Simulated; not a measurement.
# Ag4I4, PBE: a self-consistent calculation at fixed positions

Program: an electronic-structure code (development build), plane waves with its own PAW datasets. The cell matches entry 2105342 of the Crystallography Open Database, at 0.967 times its volume per atom.

## Input

Lengths are in Å, energies in eV and positions fractional. Keys for the starting density, mixing and convergence are left out.

```yaml
crystal:
  lattice:
    - [4.54722438, 0.0, 0.0]
    - [-2.27361219, 3.93801361, 0.0]
    - [0.0, 0.0, 14.86335832]
  atoms:
    - { symbol: Ag, position: [0.0, 0.0, 0.25] }
    - { symbol: Ag, position: [0.0, 0.0, 0.75] }
    - { symbol: Ag, position: [0.3333, 0.6667, 0.0] }
    - { symbol: Ag, position: [0.6666, 0.3333, 0.5] }
    - { symbol: I, position: [0.3333, 0.6667, 0.8116] }
    - { symbol: I, position: [0.6666, 0.3333, 0.3116] }
    - { symbol: I, position: [0.0, 0.0, 0.4384] }
    - { symbol: I, position: [0.0, 0.0, 0.9384] }
kpoints:
  mp_grid: { grid: [5, 5, 2], shift: [0.0, 0.0, 0.5] }
magnetization:
  spin_polarized: false
scf:
  occupations: { method: gaussian, width: 0.1933 }
hamiltonian:
  pseudopotentials: { kind: paw }
  xc: pbe
basis:
  ecutwfc: 420
```

## Result

- Free energy: -60410.6374 eV per cell, -7551.3297 eV per atom (its zero depends on the PAW datasets)
- Energy extrapolated to zero smearing: -60410.6373 eV per cell
- Valence electrons: 144
- k-points at the start of the run: 15
- Spin: not polarised

Electrons near each atom are the smooth valence density's integral over a sphere (radii in Å: Ag 1.40, I 1.40). The spheres may overlap, only waves up to 11 Å⁻¹ are summed, and the values aren't ionic charges.

| Atom | Electrons |
|---|---|
| Ag 1 | 18.03 |
| Ag 2 | 18.03 |
| Ag 3 | 18.03 |
| Ag 4 | 18.03 |
| I 5 | 15.21 |
| I 6 | 15.21 |
| I 7 | 15.20 |
| I 8 | 15.20 |

Long-wave Fourier components of the smooth valence density, as its integral over the cell times exp(-iG·r), in electrons:

| h k l | d, Å | Re | Im |
|---|---|---|---|
| 0 0 2 | 7.432 | 0.00 | 43.1 |
| 0 1 0 | 3.938 | 27.1 | 0.00 |
| 1 0 0 | 3.938 | 27.0 | -0.01 |
| 1 -1 0 | 3.938 | 27.0 | -0.01 |
| 0 1 1 | 3.807 | -19.3 | 33.0 |
| 0 1 -1 | 3.807 | 19.3 | 33.0 |
| 1 0 1 | 3.807 | 19.3 | -33.0 |
| 1 0 -1 | 3.807 | -19.3 | -33.0 |
| 1 -1 1 | 3.807 | -19.3 | 33.0 |
| 1 -1 -1 | 3.807 | 19.3 | 33.0 |
| 0 0 4 | 3.716 | 58.9 | -0.01 |
| 0 1 2 | 3.480 | -17.3 | 7.95 |
| 0 1 -2 | 3.480 | -17.3 | -7.95 |
| 1 0 2 | 3.480 | -17.3 | 7.95 |

This state isn't known to be the ground state.
